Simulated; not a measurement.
# Sm2N2I2Lu, PBE +U: a self-consistent calculation at fixed positions

Program: an electronic-structure code (development build), plane waves with its own PAW datasets. The cell is a crystal's, with a point defect. It was generated, and needn't be a real material.

## Input

Lengths are in Å, energies in eV and positions fractional. Keys for the starting density, mixing and convergence are left out.

```yaml
crystal:
  lattice:
    - [4.432982, -0.012477, 0.025145]
    - [-0.012477, 4.407382, -0.045042]
    - [0.056383, -0.100997, 9.903123]
  atoms:
    - { symbol: Sm, position: [0.015026, 0.491465, 0.116082], spin: 5.0 }
    - { symbol: Sm, position: [0.465933, 0.020793, 0.870636], spin: 5.0 }
    - { symbol: "N", position: [0.016458, 0.002104, 0.003251] }
    - { symbol: "N", position: [0.491868, 0.505233, 0.020406] }
    - { symbol: I, position: [0.029806, 0.51796, 0.695848] }
    - { symbol: I, position: [0.499611, 0.961645, 0.305642] }
    - { symbol: Lu, position: [0.060825, 0.992795, 0.523462] }
kpoints:
  mp_grid: { grid: [4, 4, 2], shift: [0.5, 0.0, 0.0] }
magnetization:
  spin_polarized: true
scf:
  occupations: { method: fermi_dirac, width: 0.0793 }
hamiltonian:
  pseudopotentials: { kind: paw }
  xc: pbe
  hubbard:
    sites: [{ species: Sm, l: f, u_eff: 2.47 }]
    projectors: all-electron-ortho-atomic
basis:
  ecutwfc: 420
```

## Result

- Free energy: -47017.4573 eV per cell, -6716.7796 eV per atom (its zero depends on the PAW datasets)
- Energy extrapolated to zero smearing: -47017.4128 eV per cell
- Valence electrons: 101
- k-points at the start of the run: 16
- Spin: collinear
- Total spin moment of the cell: about 11.0 μB

Electrons near each atom are the smooth valence density's integral over a sphere (radii in Å: Sm 1.40, N 1.02, I 1.40, Lu 1.40). The spheres may overlap, only waves up to 11 Å⁻¹ are summed, and the values aren't ionic charges. The spin moments are the program's own, from other spheres that don't overlap.

| Atom | Electrons | Spin moment, μB |
|---|---|---|
| Sm 1 | 13.73 | 5.07 |
| Sm 2 | 13.71 | 5.30 |
| N 3 | 4.61 | -0.56 |
| N 4 | 4.60 | -0.62 |
| I 5 | 15.20 | 0.01 |
| I 6 | 15.11 | 0.01 |
| Lu 7 | 22.90 | 0.32 |

Long-wave Fourier components of the smooth valence density, as its integral over the cell times exp(-iG·r), in electrons:

| h k l | d, Å | Re | Im |
|---|---|---|---|
| 0 0 1 | 9.901 | -3.23 | 3.70 |
| 0 0 2 | 4.951 | 8.89 | -7.27 |
| 1 0 0 | 4.433 | 18.8 | -14.4 |
| 0 1 0 | 4.407 | 20.1 | 3.47 |
| 1 0 1 | 4.063 | -12.9 | 16.4 |
| 0 1 -1 | 4.057 | -22.2 | 0.65 |
| 1 0 -1 | 4.029 | -21.3 | -6.28 |
| 0 1 1 | 3.996 | -18.1 | -8.09 |
| 0 1 -2 | 3.325 | 16.1 | -30.3 |
| 1 0 2 | 3.321 | 15.7 | -42.2 |
| 0 0 3 | 3.300 | -2.95 | 4.27 |
| 1 0 -2 | 3.284 | 19.8 | 31.0 |
| 0 1 2 | 3.259 | 16.1 | 25.7 |
| 1 -1 0 | 3.134 | -14.9 | -5.87 |

This state isn't known to be the ground state. An open f shell has many self-consistent states, and a run often ends in a higher one.
